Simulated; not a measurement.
# Ge2Cu2Sr, r2SCAN: a self-consistent calculation at fixed positions

Program: an electronic-structure code (development build), plane waves with its own PAW datasets. The cell is a known structure type with other elements put in, then strained and with its atoms displaced. It was generated, and needn't be a real material.

## Input

Lengths are in Å, energies in eV and positions fractional. Keys for the starting density, mixing and convergence are left out.

```yaml
crystal:
  lattice:
    - [-0.003345, 4.250608, 0.006291]
    - [4.260107, -0.003345, 0.002958]
    - [2.124775, 2.115962, -5.201873]
  atoms:
    - { symbol: Ge, position: [0.349589, 0.425097, 0.204811] }
    - { symbol: Ge, position: [0.623078, 0.601934, 0.771658] }
    - { symbol: Cu, position: [0.713968, 0.22624, 0.508964] }
    - { symbol: Cu, position: [0.278164, 0.795817, 0.454408] }
    - { symbol: Sr, position: [0.958767, 0.955963, 0.007232] }
kpoints:
  mp_grid: { grid: [5, 5, 4], shift: [0.5, 0.0, 0.5] }
magnetization:
  spin_polarized: false
scf:
  occupations: { method: gaussian, width: 0.0278 }
  lower_state_search: "off"
hamiltonian:
  pseudopotentials: { kind: paw }
  xc: r2scan
basis:
  ecutwfc: 500
```

## Result

- Free energy: -25424.5924 eV per cell, -5084.9185 eV per atom (its zero depends on the PAW datasets)
- Energy extrapolated to zero smearing: -25424.5918 eV per cell
- Valence electrons: 76
- k-points at the start of the run: 50
- Spin: not polarised

Electrons near each atom are the smooth valence density's integral over a sphere (radii in Å: Ge 1.40, Cu 1.40, Sr 1.40). The spheres may overlap, only waves up to 11 Å⁻¹ are summed, and the values aren't ionic charges.

| Atom | Electrons |
|---|---|
| Ge 1 | 13.26 |
| Ge 2 | 13.19 |
| Cu 3 | 18.53 |
| Cu 4 | 18.54 |
| Sr 5 | 8.11 |

Long-wave Fourier components of the smooth valence density, as its integral over the cell times exp(-iG·r), in electrons:

| h k l | d, Å | Re | Im |
|---|---|---|---|
| 0 0 1 | 5.207 | -21.3 | -3.87 |
| 0 1 0 | 3.945 | -5.94 | 2.79 |
| 0 1 1 | 3.941 | -11.0 | 1.51 |
| 1 0 0 | 3.939 | -15.0 | 0.16 |
| 1 0 1 | 3.931 | -12.3 | -1.67 |
| 1 -1 0 | 3.011 | -6.22 | 0.34 |
| 1 1 1 | 3.007 | -4.87 | 1.62 |
| 0 1 -1 | 2.693 | -0.51 | 2.24 |
| 1 0 -1 | 2.692 | 24.9 | 0.41 |
| 0 1 2 | 2.689 | 10.7 | 0.83 |
| 1 0 2 | 2.685 | 12.8 | 2.86 |
| 1 -1 -1 | 2.608 | 29.0 | -0.63 |
| 1 1 0 | 2.607 | 30.8 | 0.83 |
| 1 -1 1 | 2.606 | 38.4 | 7.42 |

This state isn't known to be the ground state.
